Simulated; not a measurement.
# Sr2CrCsO2, ωPBEh: a self-consistent calculation at fixed positions

Program: an electronic-structure code (development build), plane waves with its own PAW datasets. The cell is a known structure type with other elements put in, at an estimated volume. It was generated, and needn't be a real material.

## Input

Lengths are in Å, energies in eV and positions fractional. Keys for the starting density, mixing and convergence are left out.

```yaml
crystal:
  lattice:
    - [2.06558, 3.577686, 0.0]
    - [-2.06558, 3.577686, 0.0]
    - [-2.06558, 1.192559, 9.757927]
  atoms:
    - { symbol: Sr, position: [0.7467, 0.5066, 0.2401] }
    - { symbol: Sr, position: [0.2533, 0.4934, 0.7599] }
    - { symbol: Cr, position: [0.5, 0.0, 0.5], spin: 3.0 }
    - { symbol: Cs, position: [0.0, 0.0, 0.0] }
    - { symbol: O, position: [0.436, 0.128, 0.308] }
    - { symbol: O, position: [0.564, 0.872, 0.692] }
kpoints:
  mp_grid: { grid: [3, 3, 1], shift: [0, 0, 0] }
magnetization:
  spin_polarized: true
scf:
  occupations: { method: fermi_dirac }
hamiltonian:
  pseudopotentials: { kind: paw }
  xc: wpbeh
basis:
  ecutwfc: 420
```

## Result

The hybrid ran on the mesh above. Its free energy and density were then corrected to a 5×5×2 mesh, by adding the change that a PBE run showed between the two meshes.

- Free energy: -17276.6502 eV per cell, -2879.4417 eV per atom (its zero depends on the PAW datasets)
- Valence electrons: 55
- k-points at the start of the run: 4
- Spin: collinear
- Total spin moment of the cell: about 4.0 μB

Electrons near each atom are the smooth valence density's integral over a sphere (radii in Å: Sr 1.40, Cr 1.40, Cs 1.40, O 0.95). The spheres may overlap, only waves up to 11 Å⁻¹ are summed, and the values aren't ionic charges. The spin moments are the program's own, from other spheres that don't overlap.

| Atom | Electrons | Spin moment, μB |
|---|---|---|
| Sr 1 | 8.12 | 0.01 |
| Sr 2 | 8.12 | 0.01 |
| Cr 3 | 13.57 | 2.88 |
| Cs 4 | 6.77 | 0.01 |
| O 5 | 5.71 | 0.02 |
| O 6 | 5.71 | 0.02 |

Long-wave Fourier components of the smooth valence density, as its integral over the cell times exp(-iG·r), in electrons:

| h k l | d, Å | Re | Im |
|---|---|---|---|
| 0 0 1 | 9.758 | -8.60 | 0.00 |
| 0 0 2 | 4.879 | -4.61 | 0.00 |
| 0 1 1 | 3.551 | -16.1 | 0.00 |
| 1 1 0 | 3.551 | -16.1 | 0.00 |
| 1 0 0 | 3.551 | -16.1 | 0.00 |
| 0 1 0 | 3.475 | 9.92 | 0.00 |
| 1 1 1 | 3.475 | 9.90 | 0.00 |
| 1 0 -1 | 3.475 | 9.90 | 0.00 |
| 0 0 3 | 3.253 | 0.38 | 0.00 |
| 0 1 2 | 3.214 | 22.6 | 0.00 |
| 1 1 -1 | 3.214 | 22.6 | 0.00 |
| 1 0 1 | 3.214 | 22.6 | 0.00 |
| 0 1 -1 | 3.053 | -3.46 | 0.00 |
| 1 0 -2 | 3.053 | -3.47 | 0.00 |

This state isn't known to be the ground state. A hybrid can settle in a wrong state on a partly filled d or f shell, so these values are doubtful.
